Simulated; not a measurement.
# PbAs, r2SCAN: a self-consistent calculation at fixed positions

Program: an electronic-structure code (development build), plane waves with its own PAW datasets. The cell is a known structure type with other elements put in, then strained and with its atoms displaced. It was generated, and needn't be a real material.

## Input

Lengths are in Å, energies in eV and positions fractional. Keys for the starting density, mixing and convergence are left out.

```yaml
crystal:
  lattice:
    - [-0.002624, 2.962012, 2.958199]
    - [2.956505, 2.8e-05, 2.955547]
    - [2.964665, 2.967521, -0.008132]
  atoms:
    - { symbol: Pb, position: [0.086838, 0.959327, 0.965923] }
    - { symbol: As, position: [0.399113, 0.463244, 0.583811] }
kpoints:
  mp_grid: { grid: [5, 5, 5], shift: [0.5, 0.0, 0.5] }
magnetization:
  spin_polarized: false
scf:
  occupations: { method: fermi_dirac }
  lower_state_search: "off"
hamiltonian:
  pseudopotentials: { kind: paw }
  xc: r2scan
basis:
  ecutwfc: 500
```

## Result

- Free energy: -16784.7689 eV per cell, -8392.3844 eV per atom (its zero depends on the PAW datasets)
- Energy extrapolated to zero smearing: -16784.7510 eV per cell
- Valence electrons: 29
- k-points at the start of the run: 63
- Spin: not polarised

Electrons near each atom are the smooth valence density's integral over a sphere (radii in Å: Pb 1.40, As 1.40). The spheres may overlap, only waves up to 11 Å⁻¹ are summed, and the values aren't ionic charges.

| Atom | Electrons |
|---|---|
| Pb 1 | 12.13 |
| As 2 | 14.18 |

Long-wave Fourier components of the smooth valence density, as its integral over the cell times exp(-iG·r), in electrons:

| h k l | d, Å | Re | Im |
|---|---|---|---|
| 0 0 1 | 3.429 | -1.18 | 7.26 |
| 1 0 0 | 3.421 | -1.53 | -10.8 |
| 1 1 1 | 3.417 | -1.89 | -4.24 |
| 0 1 0 | 3.417 | -2.47 | -0.36 |
| 1 0 1 | 2.965 | 16.9 | -1.34 |
| 0 1 1 | 2.962 | 16.2 | 0.42 |
| 1 1 0 | 2.961 | 13.6 | 5.54 |
| 1 0 -1 | 2.098 | 6.35 | 3.63 |
| 1 1 2 | 2.097 | 11.9 | -0.75 |
| 0 1 -1 | 2.097 | 10.0 | 5.31 |
| 1 -1 0 | 2.093 | 10.1 | -0.43 |
| 2 1 1 | 2.093 | 7.96 | 3.44 |
| 1 2 1 | 2.090 | 10.8 | 4.82 |
| 1 0 2 | 1.790 | -2.28 | 2.28 |

This state isn't known to be the ground state.
